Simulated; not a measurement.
# Zr2Cl8, r2SCAN: a self-consistent calculation at fixed positions

Program: an electronic-structure code (development build), plane waves with its own PAW datasets. The cell is a known structure type with other elements put in, at an estimated volume. It was generated, and needn't be a real material.

## Input

Lengths are in Å, energies in eV and positions fractional. Keys for the starting density, mixing and convergence are left out.

```yaml
crystal:
  lattice:
    - [6.285097, 0.0, 0.0]
    - [0.0, 7.328143, 0.0]
    - [-2.010238, 0.0, 5.821637]
  atoms:
    - { symbol: Zr, position: [0.5, 0.33737, 0.25] }
    - { symbol: Zr, position: [0.5, 0.66263, 0.75] }
    - { symbol: Cl, position: [0.2742, 0.6063, 0.0029] }
    - { symbol: Cl, position: [0.7258, 0.6063, 0.4971] }
    - { symbol: Cl, position: [0.7258, 0.3937, 0.9971] }
    - { symbol: Cl, position: [0.2742, 0.3937, 0.5029] }
    - { symbol: Cl, position: [0.2443, 0.1375, 0.0233] }
    - { symbol: Cl, position: [0.7557, 0.1375, 0.4767] }
    - { symbol: Cl, position: [0.7557, 0.8625, 0.9767] }
    - { symbol: Cl, position: [0.2443, 0.8625, 0.5233] }
kpoints:
  mp_grid: { grid: [3, 3, 3], shift: [0.5, 0.0, 0.0] }
magnetization:
  spin_polarized: false
scf:
  occupations: { method: fermi_dirac }
  lower_state_search: "off"
hamiltonian:
  pseudopotentials: { kind: paw }
  xc: r2scan
basis:
  ecutwfc: 500
```

## Result

- Free energy: -17079.0242 eV per cell, -1707.9024 eV per atom (its zero depends on the PAW datasets)
- Energy extrapolated to zero smearing: -17079.0242 eV per cell
- Valence electrons: 80
- k-points at the start of the run: 10
- Spin: not polarised

Electrons near each atom are the smooth valence density's integral over a sphere (radii in Å: Zr 1.40, Cl 1.28). The spheres may overlap, only waves up to 11 Å⁻¹ are summed, and the values aren't ionic charges.

| Atom | Electrons |
|---|---|
| Zr 1 | 10.13 |
| Zr 2 | 10.13 |
| Cl 3 | 6.30 |
| Cl 4 | 6.30 |
| Cl 5 | 6.30 |
| Cl 6 | 6.30 |
| Cl 7 | 6.28 |
| Cl 8 | 6.28 |
| Cl 9 | 6.28 |
| Cl 10 | 6.28 |

Long-wave Fourier components of the smooth valence density, as its integral over the cell times exp(-iG·r), in electrons:

| h k l | d, Å | Re | Im |
|---|---|---|---|
| 0 1 0 | 7.328 | -13.9 | 0.00 |
| 1 0 0 | 5.941 | -21.7 | 0.00 |
| 1 1 0 | 4.615 | 11.6 | 0.00 |
| 1 -1 0 | 4.615 | 11.6 | 0.00 |
| 0 1 1 | 4.558 | -16.1 | 0.00 |
| 0 1 -1 | 4.558 | 16.1 | 0.00 |
| 1 1 -1 | 4.167 | -16.0 | 0.00 |
| 1 -1 -1 | 4.167 | 16.0 | 0.00 |
| 0 2 0 | 3.664 | -5.26 | 0.00 |
| 1 1 1 | 3.239 | 8.30 | 0.00 |
| 1 -1 1 | 3.239 | -8.30 | 0.00 |
| 1 2 0 | 3.119 | 4.87 | 0.00 |
| 1 -2 0 | 3.119 | 4.87 | 0.00 |
| 0 2 1 | 3.101 | 8.24 | 0.00 |

This state isn't known to be the ground state.
